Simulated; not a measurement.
# MnI2O2H4, PBE with spin-orbit coupling: a self-consistent calculation at fixed positions

Program: an electronic-structure code (development build), plane waves with its own PAW datasets. The cell is a known structure type with other elements put in, then strained and with its atoms displaced. It was generated, and needn't be a real material.

## Input

Lengths are in Å, energies in eV and positions fractional. Keys for the starting density, mixing and convergence are left out.

```yaml
crystal:
  lattice:
    - [4.234998, 4.889309, 0.066474]
    - [4.294032, -4.939012, -0.07587]
    - [0.645128, -0.062754, -4.15577]
  atoms:
    - { symbol: Mn, position: [0.009025, 0.001773, 0.995552] }
    - { symbol: I, position: [0.231307, 0.224625, 0.444835] }
    - { symbol: I, position: [0.751559, 0.756143, 0.564725] }
    - { symbol: O, position: [0.255289, 0.760461, 0.978741] }
    - { symbol: O, position: [0.749284, 0.253279, 0.017201] }
    - { symbol: H, position: [0.399955, 0.795625, 0.910428] }
    - { symbol: H, position: [0.20945, 0.56618, 0.125297] }
    - { symbol: H, position: [0.592348, 0.220769, 0.103194] }
    - { symbol: H, position: [0.785084, 0.406699, 0.895187] }
kpoints:
  mp_grid: { grid: [3, 3, 4], shift: [0.5, 0.5, 0.0] }
magnetization:
  noncollinear: true
  spin_orbit: true
scf:
  occupations: { method: fermi_dirac, width: 0.0166 }
hamiltonian:
  pseudopotentials: { kind: paw_fr }
  xc: pbe
basis:
  ecutwfc: 420
```

## Result

- Free energy: -20126.7311 eV per cell, -2236.3035 eV per atom (its zero depends on the PAW datasets)
- Energy extrapolated to zero smearing: -20126.7220 eV per cell
- Valence electrons: 65
- k-points at the start of the run: 19
- Spin: spinor wavefunctions, with every site's spin moment under 0.01 μB

Electrons near each atom are the smooth valence density's integral over a sphere (radii in Å: Mn 1.40, I 1.40, O 0.95, H 0.66). The spheres may overlap, only waves up to 11 Å⁻¹ are summed, and the values aren't ionic charges.

| Atom | Electrons |
|---|---|
| Mn 1 | 13.84 |
| I 2 | 15.06 |
| I 3 | 15.06 |
| O 4 | 5.76 |
| O 5 | 5.83 |
| H 6 | 1.11 |
| H 7 | 0.51 |
| H 8 | 0.89 |
| H 9 | 0.84 |

Long-wave Fourier components of the smooth valence density, as its integral over the cell times exp(-iG·r), in electrons:

| h k l | d, Å | Re | Im |
|---|---|---|---|
| 0 1 0 | 6.419 | 15.7 | -0.07 |
| 1 0 0 | 6.373 | 14.3 | -0.65 |
| 1 -1 0 | 4.912 | 27.0 | -1.08 |
| 1 1 0 | 4.213 | -1.54 | -4.29 |
| 0 0 1 | 4.154 | 0.74 | 1.08 |
| 0 1 1 | 3.727 | -1.18 | -0.10 |
| 1 0 1 | 3.647 | 1.47 | -0.56 |
| 1 0 -1 | 3.334 | 16.1 | -0.34 |
| 0 1 -1 | 3.289 | 17.9 | -0.17 |
| 1 -1 -1 | 3.218 | -19.4 | -1.44 |
| 1 1 1 | 3.216 | 39.9 | 0.64 |
| 0 2 0 | 3.210 | -19.9 | -1.78 |
| 2 0 0 | 3.187 | -20.3 | -3.25 |
| 1 -1 1 | 3.128 | -19.2 | 0.12 |

A later search on this cell and these settings reached a state 343 meV per atom lower, so the state above isn't the ground state.
